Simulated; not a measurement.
# Al3B2Ho2, PBE: a self-consistent calculation at fixed positions

Program: an electronic-structure code (development build), plane waves with its own PAW datasets. The cell is a known structure type with other elements put in, then strained and with its atoms displaced. It was generated, and needn't be a real material.

## Input

Lengths are in Å, energies in eV and positions fractional. Keys for the starting density, mixing and convergence are left out.

```yaml
crystal:
  lattice:
    - [-0.099393, 3.804756, -0.0061]
    - [4.917518, -2.027283, 0.000438]
    - [1.191431, -0.020691, -6.234546]
  atoms:
    - { symbol: Al, position: [0.259674, 0.594437, 0.882283] }
    - { symbol: Al, position: [0.711578, 0.406749, 0.112271] }
    - { symbol: B, position: [0.082651, 0.18348, 0.335878] }
    - { symbol: B, position: [0.910645, 0.795867, 0.636596] }
    - { symbol: Al, position: [0.996284, 0.017947, 0.016406] }
    - { symbol: Ho, position: [0.616575, 0.264077, 0.64759] }
    - { symbol: Ho, position: [0.374751, 0.766697, 0.328802] }
kpoints:
  mp_grid: { grid: [5, 4, 3], shift: [0.5, 0.0, 0.5] }
magnetization:
  spin_polarized: false
scf:
  occupations: { method: fermi_dirac }
  lower_state_search: "off"
hamiltonian:
  pseudopotentials: { kind: paw }
  xc: pbe
basis:
  ecutwfc: 420
```

## Result

- Free energy: -24558.2712 eV per cell, -3508.3245 eV per atom (its zero depends on the PAW datasets)
- Energy extrapolated to zero smearing: -24557.6385 eV per cell
- Valence electrons: 57
- k-points at the start of the run: 31
- Spin: not polarised

Electrons near each atom are the smooth valence density's integral over a sphere (radii in Å: Al 1.40, B 1.15, Ho 1.40). The spheres may overlap, only waves up to 11 Å⁻¹ are summed, and the values aren't ionic charges.

| Atom | Electrons |
|---|---|
| Al 1 | 2.29 |
| Al 2 | 2.34 |
| B 3 | 2.52 |
| B 4 | 2.45 |
| Al 5 | 2.21 |
| Ho 6 | 19.04 |
| Ho 7 | 19.10 |

Long-wave Fourier components of the smooth valence density, as its integral over the cell times exp(-iG·r), in electrons:

| h k l | d, Å | Re | Im |
|---|---|---|---|
| 0 0 1 | 6.234 | -17.7 | -1.92 |
| 0 1 0 | 4.776 | 0.71 | -0.08 |
| 0 1 1 | 4.191 | 22.2 | -1.57 |
| 1 -1 0 | 3.596 | -18.0 | -2.70 |
| 0 1 -1 | 3.488 | -22.6 | 4.28 |
| 1 0 0 | 3.471 | -18.0 | -0.51 |
| 1 -1 -1 | 3.210 | -8.59 | 0.28 |
| 1 0 1 | 3.129 | -6.68 | -0.82 |
| 0 0 2 | 3.117 | -11.8 | -2.01 |
| 1 -1 1 | 3.027 | 25.9 | 5.18 |
| 1 0 -1 | 2.945 | 25.5 | -1.19 |
| 0 1 2 | 2.869 | -22.1 | -0.90 |
| 1 -2 0 | 2.505 | 16.2 | 3.86 |
| 1 -2 -1 | 2.451 | -23.0 | -3.04 |

This state isn't known to be the ground state.
